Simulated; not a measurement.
# InSb, PBE: a self-consistent calculation at fixed positions

Program: an electronic-structure code (development build), plane waves with its own PAW datasets. The cell is a known structure type with other elements put in, then strained and with its atoms displaced. It was generated, and needn't be a real material.

## Input

Lengths are in Å, energies in eV and positions fractional. Keys for the starting density, mixing and convergence are left out.

```yaml
crystal:
  lattice:
    - [-0.010791, 2.987316, 3.159743]
    - [3.150513, 0.056905, 3.092046]
    - [3.197723, 2.966829, 0.009695]
  atoms:
    - { symbol: In, position: [0.938594, 0.010189, 0.030421] }
    - { symbol: Sb, position: [0.561855, 0.511234, 0.473053] }
kpoints:
  mp_grid: { grid: [5, 5, 5], shift: [0.0, 0.5, 0.0] }
magnetization:
  spin_polarized: false
scf:
  occupations: { method: fermi_dirac }
  lower_state_search: "off"
hamiltonian:
  pseudopotentials: { kind: paw }
  xc: pbe
basis:
  ecutwfc: 420
```

## Result

- Free energy: -12082.0606 eV per cell, -6041.0303 eV per atom (its zero depends on the PAW datasets)
- Energy extrapolated to zero smearing: -12082.0425 eV per cell
- Valence electrons: 28
- k-points at the start of the run: 63
- Spin: not polarised

Electrons near each atom are the smooth valence density's integral over a sphere (radii in Å: In 1.40, Sb 1.40). The spheres may overlap, only waves up to 11 Å⁻¹ are summed, and the values aren't ionic charges.

| Atom | Electrons |
|---|---|
| In 1 | 11.44 |
| Sb 2 | 13.13 |

Long-wave Fourier components of the smooth valence density, as its integral over the cell times exp(-iG·r), in electrons:

| h k l | d, Å | Re | Im |
|---|---|---|---|
| 1 0 0 | 3.592 | -1.37 | 7.14 |
| 1 1 1 | 3.579 | -1.16 | 4.03 |
| 0 0 1 | 3.558 | -1.51 | -3.35 |
| 0 1 0 | 3.488 | -1.47 | 0.16 |
| 0 1 1 | 3.179 | 16.9 | -1.09 |
| 1 1 0 | 3.120 | 15.6 | -1.58 |
| 1 0 1 | 2.948 | 15.8 | -0.46 |
| 1 0 -1 | 2.248 | 10.3 | -0.48 |
| 1 2 1 | 2.206 | 11.5 | -1.93 |
| 1 1 2 | 2.175 | 11.7 | -1.09 |
| 2 1 1 | 2.171 | 9.59 | -1.38 |
| 1 -1 0 | 2.148 | 10.8 | 0.31 |
| 0 1 -1 | 2.116 | 11.1 | -0.82 |
| 0 1 2 | 1.911 | -1.32 | -3.38 |

This state isn't known to be the ground state.
